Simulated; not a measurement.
# Sm3Bi3Mg3, PBE: a self-consistent calculation at fixed positions

Program: an electronic-structure code (development build), plane waves with its own PAW datasets. The cell is a known structure type with other elements put in, at an estimated volume. It was generated, and needn't be a real material.

## Input

Lengths are in Å, energies in eV and positions fractional. Keys for the starting density, mixing and convergence are left out.

```yaml
crystal:
  lattice:
    - [3.9187967, 6.78755302, 0.0]
    - [-3.9187967, 6.78755302, 0.0]
    - [0.0, 0.0, 4.84174444]
  atoms:
    - { symbol: Sm, position: [0.56823, 0.43177, 0.0], spin: 2.0 }
    - { symbol: Sm, position: [0.43177, 0.0, 0.0], spin: 2.0 }
    - { symbol: Sm, position: [0.0, 0.56823, 0.0], spin: 2.0 }
    - { symbol: Bi, position: [0.0, 0.0, 0.0] }
    - { symbol: Mg, position: [0.2428, 0.7572, 0.5] }
    - { symbol: Mg, position: [0.7572, 0.0, 0.5] }
    - { symbol: Mg, position: [0.0, 0.2428, 0.5] }
    - { symbol: Bi, position: [0.3333, 0.3334, 0.5] }
    - { symbol: Bi, position: [0.6667, 0.6666, 0.5] }
kpoints:
  mp_grid: { grid: [3, 3, 4], shift: [0.0, 0.0, 0.0] }
magnetization:
  spin_polarized: true
scf:
  occupations: { method: fermi_dirac }
  lower_state_search: "off"
hamiltonian:
  pseudopotentials: { kind: paw }
  xc: pbe
basis:
  ecutwfc: 420
```

## Result

- Free energy: -67699.7157 eV per cell, -7522.1906 eV per atom (its zero depends on the PAW datasets)
- Valence electrons: 123
- Spin: collinear
- Total spin moment of the cell: about 19.3 μB

Electrons near each atom are the smooth valence density's integral over a sphere (radii in Å: Sm 1.40, Bi 1.40, Mg 1.40). The spheres may overlap, only waves up to 11 Å⁻¹ are summed, and the values aren't ionic charges. The spin moments are the program's own, from other spheres that don't overlap.

| Atom | Electrons | Spin moment, μB |
|---|---|---|
| Sm 1 | 13.77 | 5.91 |
| Sm 2 | 13.77 | 5.91 |
| Sm 3 | 13.77 | 5.91 |
| Bi 4 | 12.97 | -0.02 |
| Mg 5 | 8.89 | 0.05 |
| Mg 6 | 8.89 | 0.05 |
| Mg 7 | 8.89 | 0.05 |
| Bi 8 | 13.02 | -0.04 |
| Bi 9 | 13.02 | -0.04 |

Long-wave Fourier components of the smooth valence density, as its integral over the cell times exp(-iG·r), in electrons:

| h k l | d, Å | Re | Im |
|---|---|---|---|
| 0 1 0 | 6.788 | -1.43 | 0.00 |
| 1 1 0 | 6.788 | -1.42 | 0.00 |
| 1 0 0 | 6.788 | -1.42 | 0.00 |
| 0 0 1 | 4.842 | -0.27 | 0.00 |
| 0 1 1 | 3.942 | 2.74 | 0.00 |
| 0 1 -1 | 3.942 | 2.74 | 0.00 |
| 1 0 1 | 3.942 | 2.73 | 0.00 |
| 1 0 -1 | 3.942 | 2.73 | 0.00 |
| 1 1 1 | 3.942 | 2.73 | 0.00 |
| 1 1 -1 | 3.942 | 2.73 | 0.00 |
| 1 -1 0 | 3.919 | 10.6 | -2.22 |
| 1 2 0 | 3.919 | 10.6 | -2.22 |
| 2 1 0 | 3.919 | 10.6 | 2.22 |
| 0 2 0 | 3.394 | 15.1 | 0.00 |

This state isn't known to be the ground state. An open f shell has many self-consistent states, and a run often ends in a higher one.
